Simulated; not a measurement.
# SNBCH6, BLYP: a self-consistent calculation at fixed positions

Program: an electronic-structure code (development build), plane waves with its own PAW datasets. The system is an isolated atom, molecule or cluster in a periodic box.

## Input

Lengths are in Å, energies in eV and positions fractional. Keys for the starting density, mixing and convergence are left out.

```yaml
crystal:
  lattice:
    - [14.218137, 0.0, 0.0]
    - [0.0, 14.024084, 0.0]
    - [0.0, 0.0, 13.260283]
  atoms:
    - { symbol: S, position: [0.397825319, 0.50266832, 0.470299535] }
    - { symbol: "N", position: [0.511369756, 0.475406883, 0.448757536] }
    - { symbol: B, position: [0.570327558, 0.5712207, 0.436297258] }
    - { symbol: C, position: [0.547151232, 0.43579477, 0.542581199] }
    - { symbol: H, position: [0.36333894, 0.423657508, 0.512801047] }
    - { symbol: H, position: [0.63666106, 0.583242539, 0.479666679] }
    - { symbol: H, position: [0.535993354, 0.63163347, 0.38958468] }
    - { symbol: H, position: [0.530945407, 0.480845026, 0.61041532] }
    - { symbol: H, position: [0.504018093, 0.36836653, 0.564642782] }
    - { symbol: H, position: [0.617338924, 0.416181939, 0.542527123] }
kpoints:
  mp_grid: { grid: [1, 1, 1], shift: [0.0, 0.0, 0.0] }
magnetization:
  spin_polarized: false
scf:
  occupations: { method: fixed }
  lower_state_search: "off"
hamiltonian:
  pseudopotentials: { kind: paw }
  xc: blyp
basis:
  ecutwfc: 420
```

## Result

- Free energy: -1794.9189 eV per cell, -179.4919 eV per atom (its zero depends on the PAW datasets)
- Valence electrons: 24
- k-points at the start of the run: 1
- Spin: not polarised

Electrons near each atom are the smooth valence density's integral over a sphere (radii in Å: S 1.32, N 1.02, B 1.15, C 1.06, H 0.66). The spheres may overlap, only waves up to 11 Å⁻¹ are summed, and the values aren't ionic charges.

| Atom | Electrons |
|---|---|
| S 1 | 5.86 |
| N 2 | 5.31 |
| B 3 | 3.37 |
| C 4 | 4.68 |
| H 5 | 0.78 |
| H 6 | 0.86 |
| H 7 | 0.83 |
| H 8 | 0.85 |
| H 9 | 0.81 |
| H 10 | 0.95 |

Long-wave Fourier components of the smooth valence density, as its integral over the cell times exp(-iG·r), in electrons:

| h k l | d, Å | Re | Im |
|---|---|---|---|
| 1 0 0 | 14.218 | -20.8 | 0.28 |
| 0 1 0 | 14.024 | -21.7 | -1.46 |
| 0 0 1 | 13.260 | -21.9 | -2.20 |
| 1 1 0 | 9.984 | 18.3 | 1.53 |
| 1 -1 0 | 9.984 | 19.1 | -1.38 |
| 1 0 1 | 9.697 | 18.5 | 1.74 |
| 1 0 -1 | 9.697 | 19.3 | -2.03 |
| 0 1 1 | 9.635 | 21.4 | 3.52 |
| 0 1 -1 | 9.635 | 18.2 | -0.51 |
| 1 1 1 | 7.976 | -17.8 | -2.87 |
| 1 1 -1 | 7.976 | -15.7 | -0.45 |
| 1 -1 1 | 7.976 | -15.6 | -0.91 |
| 1 -1 -1 | 7.976 | -19.3 | 3.55 |
| 2 0 0 | 7.109 | 13.1 | -1.36 |

This state isn't known to be the ground state.
